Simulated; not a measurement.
# K2OsBr6, PBE: a self-consistent calculation at fixed positions

Program: an electronic-structure code (development build), plane waves with its own PAW datasets. The cell is a slab in vacuum. It was generated, and needn't be a real material.

## Input

Lengths are in Å, energies in eV and positions fractional. Keys for the starting density, mixing and convergence are left out.

```yaml
crystal:
  lattice:
    - [7.325519, 0.0, 0.0]
    - [3.658966, 6.349527, 0.0]
    - [0.0, 0.0, 15.306289]
  atoms:
    - { symbol: K, position: [0.267795, 0.328768, 0.052286] }
    - { symbol: K, position: [0.989426, 0.949264, 0.236578] }
    - { symbol: Os, position: [0.283308, 0.297093, 0.356564] }
    - { symbol: Br, position: [0.775359, 0.318421, 0.036013] }
    - { symbol: Br, position: [0.236593, 0.813865, 0.051135] }
    - { symbol: Br, position: [0.451462, 0.970184, 0.223798] }
    - { symbol: Br, position: [0.95217, 0.442712, 0.256509] }
    - { symbol: Br, position: [0.445542, 0.469013, 0.259321] }
    - { symbol: Br, position: [0.792842, 0.819777, 0.026122] }
kpoints:
  mp_grid: { grid: [3, 3, 1], shift: [0.0, 0.0, 0.0] }
magnetization:
  spin_polarized: false
scf:
  occupations: { method: cold, width: 0.1447 }
  lower_state_search: "off"
hamiltonian:
  pseudopotentials: { kind: paw }
  xc: pbe
basis:
  ecutwfc: 420
```

## Result

- Free energy: -31159.3485 eV per cell, -3462.1498 eV per atom (its zero depends on the PAW datasets)
- Energy extrapolated to zero smearing: -31159.3579 eV per cell
- Valence electrons: 76
- k-points at the start of the run: 5
- Spin: not polarised

Electrons near each atom are the smooth valence density's integral over a sphere (radii in Å: K 1.40, Os 1.40, Br 1.40). The spheres may overlap, only waves up to 11 Å⁻¹ are summed, and the values aren't ionic charges.

| Atom | Electrons |
|---|---|
| K 1 | 7.78 |
| K 2 | 7.79 |
| Os 3 | 14.30 |
| Br 4 | 5.87 |
| Br 5 | 5.88 |
| Br 6 | 5.91 |
| Br 7 | 5.97 |
| Br 8 | 5.98 |
| Br 9 | 5.85 |

Long-wave Fourier components of the smooth valence density, as its integral over the cell times exp(-iG·r), in electrons:

| h k l | d, Å | Re | Im |
|---|---|---|---|
| 0 0 1 | 15.306 | 19.7 | -48.6 |
| 0 0 2 | 7.653 | -6.69 | -1.29 |
| 0 1 0 | 6.349 | -3.58 | -14.1 |
| 1 0 0 | 6.347 | 1.25 | -16.8 |
| 1 1 0 | 6.344 | -10.0 | 9.07 |
| 0 1 1 | 5.865 | -7.25 | 9.33 |
| 0 1 -1 | 5.865 | 14.1 | 5.28 |
| 1 0 1 | 5.863 | -10.1 | 6.37 |
| 1 0 -1 | 5.863 | 17.5 | 6.74 |
| 1 1 1 | 5.860 | 12.2 | 5.59 |
| 1 1 -1 | 5.860 | 1.41 | -8.34 |
| 0 0 3 | 5.102 | 24.5 | 0.48 |
| 0 1 2 | 4.887 | 9.48 | -4.53 |
| 0 1 -2 | 4.887 | -12.6 | 8.08 |

This state isn't known to be the ground state.
